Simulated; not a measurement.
# HSe, a composed functional: a self-consistent calculation at fixed positions

Program: an electronic-structure code (development build), plane waves with its own PAW datasets. The cell is a known structure type with other elements put in, then strained and with its atoms displaced. It was generated, and needn't be a real material.

## Input

Lengths are in Å, energies in eV and positions fractional. Keys for the starting density, mixing and convergence are left out.

```yaml
crystal:
  lattice:
    - [0.057433, 2.350211, 2.449173]
    - [2.449785, 0.035362, 2.471244]
    - [2.447932, 2.370428, 0.037215]
  atoms:
    - { symbol: H, position: [0.036717, 0.003973, 0.962361] }
    - { symbol: Se, position: [0.53647, 0.455925, 0.505111] }
kpoints:
  mp_grid: { grid: [7, 6, 6], shift: [0.5, 0.5, 0.5] }
magnetization:
  spin_polarized: false
scf:
  occupations: { method: gaussian, width: 0.0258 }
  lower_state_search: "off"
hamiltonian:
  pseudopotentials: { kind: paw }
  xc: { exchange: b88, correlation: pbe }
basis:
  ecutwfc: 420
```

## Result

- Free energy: -5494.0860 eV per cell, -2747.0430 eV per atom (its zero depends on the PAW datasets)
- Energy extrapolated to zero smearing: -5494.0857 eV per cell
- Valence electrons: 17
- k-points at the start of the run: 126
- Spin: not polarised

Electrons near each atom are the smooth valence density's integral over a sphere (radii in Å: H 0.66, Se 1.40). The spheres may overlap, only waves up to 11 Å⁻¹ are summed, and the values aren't ionic charges.

| Atom | Electrons |
|---|---|
| H 1 | 0.45 |
| Se 2 | 14.59 |

Long-wave Fourier components of the smooth valence density, as its integral over the cell times exp(-iG·r), in electrons:

| h k l | d, Å | Re | Im |
|---|---|---|---|
| 1 1 1 | 2.821 | -9.82 | -0.17 |
| 0 1 0 | 2.765 | -9.28 | -2.82 |
| 0 0 1 | 2.765 | -9.69 | 0.46 |
| 1 0 0 | 2.733 | -9.36 | 2.18 |
| 1 1 0 | 2.441 | 9.69 | 0.32 |
| 0 1 1 | 2.419 | 9.36 | 2.32 |
| 1 0 1 | 2.342 | 9.10 | -2.30 |
| 1 2 1 | 1.740 | 6.66 | 1.91 |
| 1 1 2 | 1.703 | 6.78 | -0.05 |
| 1 0 -1 | 1.698 | 6.61 | -1.39 |
| 2 1 1 | 1.695 | 6.61 | -1.44 |
| 0 1 -1 | 1.685 | 6.39 | 1.90 |
| 1 -1 0 | 1.663 | 5.82 | -3.14 |
| 2 2 1 | 1.481 | -5.41 | -0.39 |

This state isn't known to be the ground state.
